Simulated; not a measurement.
# LuCu2O4, PBEsol +U: a self-consistent calculation at fixed positions

Program: an electronic-structure code (development build), plane waves with its own PAW datasets. The cell is a known structure type with other elements put in, at an estimated volume. It was generated, and needn't be a real material.

## Input

Lengths are in Å, energies in eV and positions fractional. Keys for the starting density, mixing and convergence are left out.

```yaml
crystal:
  lattice:
    - [3.472305, 0.0, 0.0]
    - [-1.736152, 3.007107, 0.0]
    - [0.0, -2.004735, 8.504321]
  atoms:
    - { symbol: Lu, position: [0.0, 0.0, 0.0] }
    - { symbol: Cu, position: [0.21518, 0.43036, 0.64554], spin: 1, spin_axis: [0.0, -0.22944, 0.97332] }
    - { symbol: Cu, position: [0.78482, 0.56964, 0.35446], spin: -1, spin_axis: [0.0, -0.22944, 0.97332] }
    - { symbol: O, position: [0.1281, 0.2562, 0.3843] }
    - { symbol: O, position: [0.8719, 0.7438, 0.6157] }
    - { symbol: O, position: [0.2926, 0.5852, 0.8778] }
    - { symbol: O, position: [0.7074, 0.4148, 0.1222] }
kpoints:
  mp_grid: { grid: [6, 6, 2], shift: [0.0, 0.5, 0.0] }
magnetization:
  noncollinear: true
  spin_orbit: false
scf:
  occupations: { method: fermi_dirac, width: 0.042 }
hamiltonian:
  pseudopotentials: { kind: paw }
  xc: pbesol
  hubbard:
    projectors: all-electron-ortho-atomic
    sites: [{ species: Cu, l: d, u_eff: 2.72 }]
basis:
  ecutwfc: 420
```

## Result

- Free energy: -30031.2518 eV per cell, -4290.1788 eV per atom (its zero depends on the PAW datasets)
- Energy extrapolated to zero smearing: -30031.2371 eV per cell
- Valence electrons: 87
- k-points at the start of the run: 42
- Spin: spinor wavefunctions
- Total spin moment of the cell: about (0.0, 0.0, 0.0) μB

Electrons near each atom are the smooth valence density's integral over a sphere (radii in Å: Lu 1.40, Cu 1.40, O 0.95). The spheres may overlap, only waves up to 11 Å⁻¹ are summed, and the values aren't ionic charges. The spin moments are the program's own, under a smooth weight round each atom that overlaps its neighbours', so an atom can show some of a neighbour's spin and they needn't add up to the total.

| Atom | Electrons | Spin moment (x, y, z), μB |
|---|---|---|
| Lu 1 | 23.08 | 0.00, 0.00, 0.00 |
| Cu 2 | 18.76 | 0.00, -0.11, 0.48 |
| Cu 3 | 18.76 | 0.00, 0.11, -0.48 |
| O 4 | 5.51 | 0.00, 0.04, -0.16 |
| O 5 | 5.51 | 0.00, -0.04, 0.16 |
| O 6 | 5.67 | 0.00, -0.02, 0.09 |
| O 7 | 5.67 | 0.00, 0.02, -0.09 |

Eigenvalues of the Hubbard occupation matrices (spin and orbital together):

- Cu 2 3d: 0.62 0.91 0.93 0.95 0.97 0.98 0.99 0.99 0.99 0.99
- Cu 3 3d: 0.62 0.91 0.93 0.95 0.97 0.98 0.99 0.99 0.99 0.99

Long-wave Fourier components of the smooth valence density, as its integral over the cell times exp(-iG·r), in electrons:

| h k l | d, Å | Re | Im |
|---|---|---|---|
| 0 0 1 | 8.504 | 0.98 | 0.00 |
| 0 0 2 | 4.252 | 13.4 | 0.00 |
| 0 1 -1 | 2.986 | 27.1 | 0.00 |
| 1 0 0 | 2.986 | 27.1 | 0.00 |
| 1 -1 0 | 2.986 | 27.1 | 0.00 |
| 0 1 0 | 2.927 | -16.9 | 0.00 |
| 1 0 -1 | 2.927 | -16.9 | 0.00 |
| 1 -1 1 | 2.927 | -16.9 | 0.00 |
| 0 0 3 | 2.835 | 41.7 | 0.00 |
| 0 1 -2 | 2.720 | 29.7 | 0.00 |
| 1 -1 -1 | 2.720 | 29.7 | 0.00 |
| 1 0 1 | 2.720 | 29.7 | 0.00 |
| 0 1 1 | 2.591 | 26.7 | 0.00 |
| 1 0 -2 | 2.591 | 26.7 | 0.00 |

This state isn't known to be the ground state.
